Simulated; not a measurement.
# ScN, PBE: a self-consistent calculation at fixed positions

Program: an electronic-structure code (development build), plane waves with its own PAW datasets. The cell is a known structure type with other elements put in, then strained and with its atoms displaced. It was generated, and needn't be a real material.

## Input

Lengths are in Å, energies in eV and positions fractional. Keys for the starting density, mixing and convergence are left out.

```yaml
crystal:
  lattice:
    - [-0.068979, 2.341912, 2.347535]
    - [2.357077, -0.051132, 2.329688]
    - [2.370013, 2.337001, -0.064067]
  atoms:
    - { symbol: Sc, position: [0.052449, 0.959613, 0.02894] }
    - { symbol: "N", position: [0.55607, 0.517858, 0.538877] }
kpoints:
  mp_grid: { grid: [6, 6, 6], shift: [0.5, 0.5, 0.5] }
magnetization:
  spin_polarized: false
scf:
  occupations: { method: fermi_dirac }
  lower_state_search: "off"
hamiltonian:
  pseudopotentials: { kind: paw }
  xc: pbe
basis:
  ecutwfc: 420
```

## Result

- Free energy: -2523.2702 eV per cell, -1261.6351 eV per atom (its zero depends on the PAW datasets)
- Energy extrapolated to zero smearing: -2523.2702 eV per cell
- Valence electrons: 16
- k-points at the start of the run: 108
- Spin: not polarised

Electrons near each atom are the smooth valence density's integral over a sphere (radii in Å: Sc 1.40, N 1.02). The spheres may overlap, only waves up to 11 Å⁻¹ are summed, and the values aren't ionic charges.

| Atom | Electrons |
|---|---|
| Sc 1 | 9.62 |
| N 2 | 4.77 |

Long-wave Fourier components of the smooth valence density, as the integral over the cell of the density times exp(-iG·r), in electrons:

| h k l | d, Å | Re | Im |
|---|---|---|---|
| 1 0 0 | 2.780 | 2.51 | -0.78 |
| 0 0 1 | 2.773 | 2.62 | -0.27 |
| 0 1 0 | 2.753 | 2.45 | 1.85 |
| 1 1 1 | 2.675 | 3.15 | 0.60 |
| 0 1 1 | 2.396 | 7.65 | -0.61 |
| 1 1 0 | 2.369 | 7.41 | -1.61 |
| 1 0 1 | 2.364 | 6.61 | -3.97 |
| 1 0 -1 | 1.715 | 4.53 | -0.62 |
| 1 -1 0 | 1.704 | 3.97 | -2.05 |
| 0 1 -1 | 1.691 | 4.15 | 1.47 |
| 1 1 2 | 1.663 | 3.46 | -2.35 |
| 2 1 1 | 1.657 | 3.09 | -2.78 |
| 1 2 1 | 1.656 | 3.84 | -0.98 |
| 1 -1 -1 | 1.463 | 1.20 | -0.88 |

This state isn't known to be the ground state.
